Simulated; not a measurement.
# N2CBH5, PBE: a self-consistent calculation at fixed positions

Program: an electronic-structure code (development build), plane waves with its own PAW datasets. The system is an isolated atom, molecule or cluster in a periodic box.

## Input

Lengths are in Å, energies in eV and positions fractional. Keys for the starting density, mixing and convergence are left out.

```yaml
crystal:
  lattice:
    - [12.132751, 0.0, 0.0]
    - [0.0, 15.440327, 0.0]
    - [0.0, 0.0, 14.602177]
  atoms:
    - { symbol: "N", position: [0.561758957, 0.515357097, 0.479338972] }
    - { symbol: C, position: [0.517333121, 0.473236122, 0.543089241] }
    - { symbol: "N", position: [0.56163019, 0.396529626, 0.577477405] }
    - { symbol: B, position: [0.521994345, 0.603559819, 0.440312736] }
    - { symbol: H, position: [0.438241043, 0.504643071, 0.559198385] }
    - { symbol: H, position: [0.539010815, 0.344362489, 0.539079599] }
    - { symbol: H, position: [0.520504247, 0.38225767, 0.635871457] }
    - { symbol: H, position: [0.512023956, 0.607734806, 0.364128543] }
    - { symbol: H, position: [0.494943664, 0.655637511, 0.488185221] }
kpoints:
  mp_grid: { grid: [1, 1, 1], shift: [0.0, 0.0, 0.0] }
magnetization:
  spin_polarized: false
scf:
  occupations: { method: gaussian, width: 0.0661 }
  lower_state_search: "off"
hamiltonian:
  pseudopotentials: { kind: paw }
  xc: pbe
basis:
  ecutwfc: 420
```

## Result

- Free energy: -1253.3898 eV per cell, -139.2655 eV per atom (its zero depends on the PAW datasets)
- Energy extrapolated to zero smearing: -1253.3898 eV per cell
- Valence electrons: 22
- k-points at the start of the run: 1
- Spin: not polarised

Electrons near each atom are the smooth valence density's integral over a sphere (radii in Å: N 1.02, C 1.06, B 1.15, H 0.66). The spheres may overlap, only waves up to 11 Å⁻¹ are summed, and the values aren't ionic charges.

| Atom | Electrons |
|---|---|
| N 1 | 5.35 |
| C 2 | 5.05 |
| N 3 | 5.54 |
| B 4 | 3.48 |
| H 5 | 0.87 |
| H 6 | 0.95 |
| H 7 | 0.98 |
| H 8 | 0.86 |
| H 9 | 0.86 |

Long-wave Fourier components of the smooth valence density, as its integral over the cell times exp(-iG·r), in electrons:

| h k l | d, Å | Re | Im |
|---|---|---|---|
| 0 1 0 | 15.440 | -18.6 | -1.33 |
| 0 0 1 | 14.602 | -19.8 | 2.06 |
| 1 0 0 | 12.133 | -20.3 | 4.72 |
| 0 1 1 | 10.609 | 20.2 | -0.61 |
| 0 1 -1 | 10.609 | 13.5 | 2.77 |
| 1 1 0 | 9.540 | 18.3 | -2.96 |
| 1 -1 0 | 9.540 | 16.1 | -5.12 |
| 1 0 1 | 9.332 | 17.7 | -6.13 |
| 1 0 -1 | 9.332 | 18.9 | -2.45 |
| 1 1 1 | 7.987 | -19.2 | 5.13 |
| 1 1 -1 | 7.987 | -13.7 | 0.52 |
| 1 -1 1 | 7.987 | -11.1 | 5.30 |
| 1 -1 -1 | 7.987 | -18.1 | 3.82 |
| 0 2 0 | 7.720 | 10.7 | 2.21 |

This state isn't known to be the ground state.
